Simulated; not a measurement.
# Sb4Y2, revPBE with spin-orbit coupling: a self-consistent calculation at fixed positions

Program: an electronic-structure code (development build), plane waves with its own PAW datasets. The cell is a known structure type with other elements put in, at an estimated volume. It was generated, and needn't be a real material.

## Input

Lengths are in Å, energies in eV and positions fractional. Keys for the starting density, mixing and convergence are left out.

```yaml
crystal:
  lattice:
    - [4.646343, 0.0, 0.0]
    - [0.0, 4.18931, 0.0]
    - [-1.967816, 0.0, 8.516753]
  atoms:
    - { symbol: Sb, position: [0.0491, 0.25, 0.614] }
    - { symbol: Sb, position: [0.9509, 0.75, 0.386] }
    - { symbol: "Y", position: [0.4108, 0.25, 0.2901] }
    - { symbol: "Y", position: [0.5892, 0.75, 0.7099] }
    - { symbol: Sb, position: [0.8006, 0.25, 0.0156] }
    - { symbol: Sb, position: [0.1994, 0.75, 0.9844] }
kpoints:
  mp_grid: { grid: [4, 4, 2], shift: [0.5, 0.0, 0.5] }
magnetization:
  noncollinear: true
  spin_orbit: true
scf:
  occupations: { method: methfessel_paxton, width: 0.1369 }
hamiltonian:
  pseudopotentials: { kind: paw_fr }
  xc: revpbe
basis:
  ecutwfc: 420
```

## Result

- Free energy: -33684.2102 eV per cell, -5614.0350 eV per atom (its zero depends on the PAW datasets)
- Energy extrapolated to zero smearing: -33684.2077 eV per cell
- Valence electrons: 82
- k-points at the start of the run: 12
- Spin: spinor wavefunctions, with every site's spin moment under 0.01 μB

Electrons near each atom are the smooth valence density's integral over a sphere (radii in Å: Sb 1.40, Y 1.40). The spheres may overlap, only waves up to 11 Å⁻¹ are summed, and the values aren't ionic charges.

| Atom | Electrons |
|---|---|
| Sb 1 | 13.20 |
| Sb 2 | 13.20 |
| Y 3 | 8.82 |
| Y 4 | 8.82 |
| Sb 5 | 13.14 |
| Sb 6 | 13.14 |

Long-wave Fourier components of the smooth valence density, as the integral over the cell of the density times exp(-iG·r), in electrons:

| h k l | d, Å | Re | Im |
|---|---|---|---|
| 0 0 1 | 8.517 | 1.83 | 0.00 |
| 1 0 0 | 4.527 | 16.5 | 0.00 |
| 1 0 -1 | 4.432 | -5.30 | 0.00 |
| 0 0 2 | 4.258 | 12.4 | 0.00 |
| 0 1 1 | 3.759 | -0.89 | 0.00 |
| 0 1 -1 | 3.759 | 0.89 | 0.00 |
| 1 0 1 | 3.670 | -6.31 | 0.00 |
| 1 0 -2 | 3.523 | 17.0 | 0.00 |
| 1 1 0 | 3.075 | 6.10 | 0.00 |
| 1 -1 0 | 3.075 | -6.10 | 0.00 |
| 1 1 -1 | 3.045 | 3.23 | 0.00 |
| 1 -1 -1 | 3.045 | -3.23 | 0.00 |
| 0 1 2 | 2.986 | -16.1 | 0.00 |
| 0 1 -2 | 2.986 | 16.1 | 0.00 |

This state isn't known to be the ground state.
